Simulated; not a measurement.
# Cd4Na4As4, a composed functional: a self-consistent calculation at fixed positions

Program: an electronic-structure code (development build), plane waves with its own PAW datasets. The cell is a crystal's, with a point defect. It was generated, and needn't be a real material.

## Input

Lengths are in Å, energies in eV and positions fractional. Keys for the starting density, mixing and convergence are left out.

```yaml
crystal:
  lattice:
    - [7.574511, -0.016666, -0.014757]
    - [-0.009836, 4.531743, 0.067306]
    - [-0.015669, 0.121094, 8.054638]
  atoms:
    - { symbol: Cd, position: [0.355307, 0.733693, 0.078542] }
    - { symbol: Cd, position: [0.157514, 0.24873, 0.571102] }
    - { symbol: Cd, position: [0.854197, 0.75434, 0.424422] }
    - { symbol: Na, position: [0.653628, 0.25169, 0.914479] }
    - { symbol: As, position: [0.725068, 0.762474, 0.110372] }
    - { symbol: As, position: [0.785078, 0.235135, 0.615745] }
    - { symbol: As, position: [0.209956, 0.745699, 0.392797] }
    - { symbol: As, position: [0.282188, 0.250997, 0.884903] }
    - { symbol: Na, position: [0.482646, 0.752005, 0.685188] }
    - { symbol: Na, position: [0.005968, 0.25985, 0.175023] }
    - { symbol: Na, position: [0.984555, 0.746461, 0.817914] }
    - { symbol: Cd, position: [0.527776, 0.247626, 0.327282] }
kpoints:
  mp_grid: { grid: [3, 4, 3], shift: [0.0, 0.5, 0.0] }
magnetization:
  spin_polarized: false
scf:
  occupations: { method: fermi_dirac, width: 0.0347 }
  lower_state_search: "off"
hamiltonian:
  pseudopotentials: { kind: paw }
  xc: { exchange: r2scan, correlation: pbe }
basis:
  ecutwfc: 500
```

## Result

- Free energy: -58486.9652 eV per cell, -4873.9138 eV per atom (its zero depends on the PAW datasets)
- Energy extrapolated to zero smearing: -58486.9652 eV per cell
- Valence electrons: 176
- k-points at the start of the run: 18
- Spin: not polarised

Electrons near each atom are the smooth valence density's integral over a sphere (radii in Å: Cd 1.40, Na 1.40, As 1.40). The spheres may overlap, only waves up to 11 Å⁻¹ are summed, and the values aren't ionic charges.

| Atom | Electrons |
|---|---|
| Cd 1 | 18.67 |
| Cd 2 | 18.73 |
| Cd 3 | 18.73 |
| Na 4 | 8.46 |
| As 5 | 14.06 |
| As 6 | 14.08 |
| As 7 | 14.10 |
| As 8 | 14.08 |
| Na 9 | 8.22 |
| Na 10 | 8.23 |
| Na 11 | 8.23 |
| Cd 12 | 18.46 |

Long-wave Fourier components of the smooth valence density, as the integral over the cell of the density times exp(-iG·r), in electrons:

| h k l | d, Å | Re | Im |
|---|---|---|---|
| 0 0 1 | 8.052 | -14.6 | -12.7 |
| 1 0 0 | 7.574 | -3.04 | -5.48 |
| 1 0 -1 | 5.527 | -27.5 | -15.4 |
| 1 0 1 | 5.507 | -16.0 | 3.61 |
| 0 1 0 | 4.530 | 0.26 | -0.14 |
| 0 0 2 | 4.026 | 15.9 | 0.99 |
| 0 1 1 | 4.000 | 19.9 | 12.5 |
| 0 1 -1 | 3.899 | -24.1 | 10.3 |
| 1 -1 0 | 3.895 | 5.33 | -0.70 |
| 1 1 0 | 3.881 | -4.41 | 8.34 |
| 2 0 0 | 3.787 | -23.0 | 6.34 |
| 1 0 -2 | 3.561 | 2.30 | -3.86 |
| 1 0 2 | 3.549 | 13.7 | -8.84 |
| 1 -1 -1 | 3.545 | 6.41 | 5.68 |

This state isn't known to be the ground state.
